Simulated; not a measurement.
# C2Tb, a composed functional: a self-consistent calculation at fixed positions

Program: an electronic-structure code (development build), plane waves with its own PAW datasets. The cell matches entry 1528324 of the Crystallography Open Database, at 0.999 times its volume per atom.

## Input

Lengths are in Å, energies in eV and positions fractional. Keys for the starting density, mixing and convergence are left out.

```yaml
crystal:
  lattice:
    - [0.0, 3.676876, 0.0]
    - [3.676876, 0.0, 0.0]
    - [1.838438, 1.838438, -3.102052]
  atoms:
    - { symbol: C, position: [0.396, 0.396, 0.208] }
    - { symbol: C, position: [0.604, 0.604, 0.792] }
    - { symbol: Tb, position: [0.0, 0.0, 0.0] }
kpoints:
  mp_grid: { grid: [6, 6, 6], shift: [0.0, 0.0, 0.5] }
magnetization:
  spin_polarized: false
scf:
  occupations: { method: fermi_dirac }
  lower_state_search: standard
hamiltonian:
  pseudopotentials: { kind: paw }
  xc: { exchange: r2scan, correlation: pbe }
basis:
  ecutwfc: 500
```

## Result

- Free energy: -10454.7608 eV per cell, -3484.9203 eV per atom (its zero depends on the PAW datasets)
- Energy extrapolated to zero smearing: -10454.7258 eV per cell
- Valence electrons: 27
- k-points at the start of the run: 108 (the crystal's symmetry wasn't imposed)
- Spin: not polarised

Electrons near each atom are the smooth valence density's integral over a sphere (radii in Å: C 1.06, Tb 1.40). The spheres may overlap, only waves up to 11 Å⁻¹ are summed, and the values aren't ionic charges.

| Atom | Electrons |
|---|---|
| C 1 | 4.28 |
| C 2 | 4.28 |
| Tb 3 | 16.81 |

Long-wave Fourier components of the smooth valence density, as its integral over the cell times exp(-iG·r), in electrons:

| h k l | d, Å | Re | Im |
|---|---|---|---|
| 0 1 0 | 3.163 | 8.07 | 0.00 |
| 0 1 1 | 3.163 | 8.07 | 0.00 |
| 1 0 0 | 3.163 | 8.07 | 0.00 |
| 1 0 1 | 3.163 | 8.07 | 0.00 |
| 0 0 1 | 3.102 | 12.9 | 0.00 |
| 1 1 1 | 2.600 | 14.4 | 0.00 |
| 1 -1 0 | 2.600 | 14.4 | 0.00 |
| 1 1 0 | 1.993 | 8.23 | 0.00 |
| 1 1 2 | 1.993 | 8.23 | 0.00 |
| 1 -1 1 | 1.993 | 8.24 | 0.00 |
| 1 -1 -1 | 1.993 | 8.23 | 0.00 |
| 0 2 1 | 1.838 | 8.77 | 0.00 |
| 2 0 1 | 1.838 | 8.77 | 0.00 |
| 0 1 2 | 1.802 | 7.15 | 0.00 |

This state isn't known to be the ground state.
